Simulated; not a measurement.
# Lu4Sb4Ag4, PBEsol: a self-consistent calculation at fixed positions

Program: an electronic-structure code (development build), plane waves with its own PAW datasets. The cell is a known structure type with other elements put in, at an estimated volume. It was generated, and needn't be a real material.

## Input

Lengths are in Å, energies in eV and positions fractional. Keys for the starting density, mixing and convergence are left out.

```yaml
crystal:
  lattice:
    - [2.273286, 3.937454, 0.0]
    - [-4.546582, 0.0, 0.0]
    - [0.0, 0.0, 16.357196]
  atoms:
    - { symbol: Lu, position: [0.0, 0.0, 0.0] }
    - { symbol: Lu, position: [0.0, 0.0, 0.5] }
    - { symbol: Sb, position: [0.66667, 0.33334, 0.10958] }
    - { symbol: Sb, position: [0.33333, 0.66666, 0.60958] }
    - { symbol: Sb, position: [0.66667, 0.33334, 0.39042] }
    - { symbol: Sb, position: [0.33333, 0.66666, 0.89042] }
    - { symbol: Ag, position: [0.66667, 0.33334, 0.65955] }
    - { symbol: Ag, position: [0.33333, 0.66666, 0.15955] }
    - { symbol: Ag, position: [0.66667, 0.33334, 0.84045] }
    - { symbol: Ag, position: [0.33333, 0.66666, 0.34045] }
    - { symbol: Lu, position: [0.0, 0.0, 0.25] }
    - { symbol: Lu, position: [0.0, 0.0, 0.75] }
kpoints:
  mp_grid: { grid: [5, 5, 2], shift: [0.0, 0.0, 0.5] }
magnetization:
  spin_polarized: false
scf:
  occupations: { method: methfessel_paxton, width: 0.049 }
  lower_state_search: "off"
hamiltonian:
  pseudopotentials: { kind: paw }
  xc: pbesol
basis:
  ecutwfc: 420
```

## Result

- Free energy: -114173.8416 eV per cell, -9514.4868 eV per atom (its zero depends on the PAW datasets)
- Energy extrapolated to zero smearing: -114173.8409 eV per cell
- Valence electrons: 236
- k-points at the start of the run: 5
- Spin: not polarised

Electrons near each atom are the smooth valence density's integral over a sphere (radii in Å: Lu 1.40, Sb 1.40, Ag 1.40). The spheres may overlap, only waves up to 11 Å⁻¹ are summed, and the values aren't ionic charges.

| Atom | Electrons |
|---|---|
| Lu 1 | 22.73 |
| Lu 2 | 22.73 |
| Sb 3 | 13.23 |
| Sb 4 | 13.23 |
| Sb 5 | 13.23 |
| Sb 6 | 13.23 |
| Ag 7 | 18.23 |
| Ag 8 | 18.23 |
| Ag 9 | 18.23 |
| Ag 10 | 18.23 |
| Lu 11 | 22.76 |
| Lu 12 | 22.76 |

Long-wave Fourier components of the smooth valence density, as its integral over the cell times exp(-iG·r), in electrons:

| h k l | d, Å | Re | Im |
|---|---|---|---|
| 0 0 2 | 8.179 | -19.5 | 0.00 |
| 0 0 4 | 4.089 | 0.04 | 0.00 |
| 0 1 0 | 3.938 | 26.9 | 0.00 |
| 1 0 0 | 3.938 | 26.9 | 0.00 |
| 1 -1 0 | 3.938 | 26.9 | 0.00 |
| 1 0 1 | 3.828 | -19.4 | 0.00 |
| 1 0 -1 | 3.828 | 19.4 | 0.00 |
| 0 1 1 | 3.828 | 19.4 | 0.00 |
| 0 1 -1 | 3.828 | -19.4 | 0.00 |
| 1 -1 1 | 3.828 | 19.4 | 0.00 |
| 1 -1 -1 | 3.828 | -19.4 | 0.00 |
| 1 0 2 | 3.548 | 7.90 | 0.00 |
| 1 0 -2 | 3.548 | 7.90 | 0.00 |
| 0 1 2 | 3.548 | 7.90 | 0.00 |

This state isn't known to be the ground state.
